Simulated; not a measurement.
# Na2Sc2O4, r2SCAN: a self-consistent calculation at fixed positions

Program: an electronic-structure code (development build), plane waves with its own PAW datasets. The cell is strained, with displaced atoms. It was generated, and needn't be a real material.

## Input

Lengths are in Å, energies in eV and positions fractional. Keys for the starting density, mixing and convergence are left out.

```yaml
crystal:
  lattice:
    - [4.852806, 2.68565, -0.11844]
    - [-1.647868, 2.738072, 0.018266]
    - [1.500513, 0.86375, 5.347135]
  atoms:
    - { symbol: Na, position: [0.010099, 0.471481, 0.474597] }
    - { symbol: Na, position: [0.518548, 0.013657, 0.49288] }
    - { symbol: Sc, position: [0.001069, 0.029642, 0.030953] }
    - { symbol: Sc, position: [0.488552, 0.517019, 0.00049] }
    - { symbol: O, position: [0.233473, 0.48212, 0.798207] }
    - { symbol: O, position: [0.720398, 0.984167, 0.783032] }
    - { symbol: O, position: [0.256287, 0.02596, 0.217581] }
    - { symbol: O, position: [0.771263, 0.4286, 0.18598] }
kpoints:
  mp_grid: { grid: [4, 6, 4], shift: [0.5, 0.0, 0.0] }
magnetization:
  spin_polarized: false
scf:
  occupations: { method: fermi_dirac, width: 0.0679 }
  lower_state_search: "off"
hamiltonian:
  pseudopotentials: { kind: paw }
  xc: r2scan
basis:
  ecutwfc: 500
```

## Result

- Free energy: -9546.2318 eV per cell, -1193.2790 eV per atom (its zero depends on the PAW datasets)
- Energy extrapolated to zero smearing: -9546.2318 eV per cell
- Valence electrons: 64
- k-points at the start of the run: 48
- Spin: not polarised

Electrons near each atom are the smooth valence density's integral over a sphere (radii in Å: Na 1.40, Sc 1.40, O 0.95). The spheres may overlap, only waves up to 11 Å⁻¹ are summed, and the values aren't ionic charges.

| Atom | Electrons |
|---|---|
| Na 1 | 8.50 |
| Na 2 | 8.49 |
| Sc 3 | 10.28 |
| Sc 4 | 9.96 |
| O 5 | 5.73 |
| O 6 | 5.70 |
| O 7 | 5.78 |
| O 8 | 5.81 |

Long-wave Fourier components of the smooth valence density, as the integral over the cell of the density times exp(-iG·r), in electrons:

| h k l | d, Å | Re | Im |
|---|---|---|---|
| 0 0 1 | 5.383 | 7.91 | -3.03 |
| 1 0 0 | 5.309 | 0.14 | -0.37 |
| 1 0 1 | 4.479 | -0.37 | -3.89 |
| 1 0 -1 | 3.331 | 0.58 | 2.46 |
| 0 1 0 | 3.193 | 0.46 | -5.29 |
| 1 -1 0 | 2.784 | -3.39 | 4.56 |
| 0 1 1 | 2.759 | -4.22 | -0.55 |
| 1 0 2 | 2.739 | 1.62 | -0.65 |
| 0 1 -1 | 2.734 | 1.45 | 1.17 |
| 2 0 1 | 2.710 | -2.19 | 0.66 |
| 1 1 0 | 2.692 | -2.93 | -0.78 |
| 0 0 2 | 2.691 | 9.25 | -0.29 |
| 2 0 0 | 2.655 | 7.39 | -2.50 |
| 1 -1 1 | 2.629 | 7.55 | 1.68 |

This state isn't known to be the ground state.
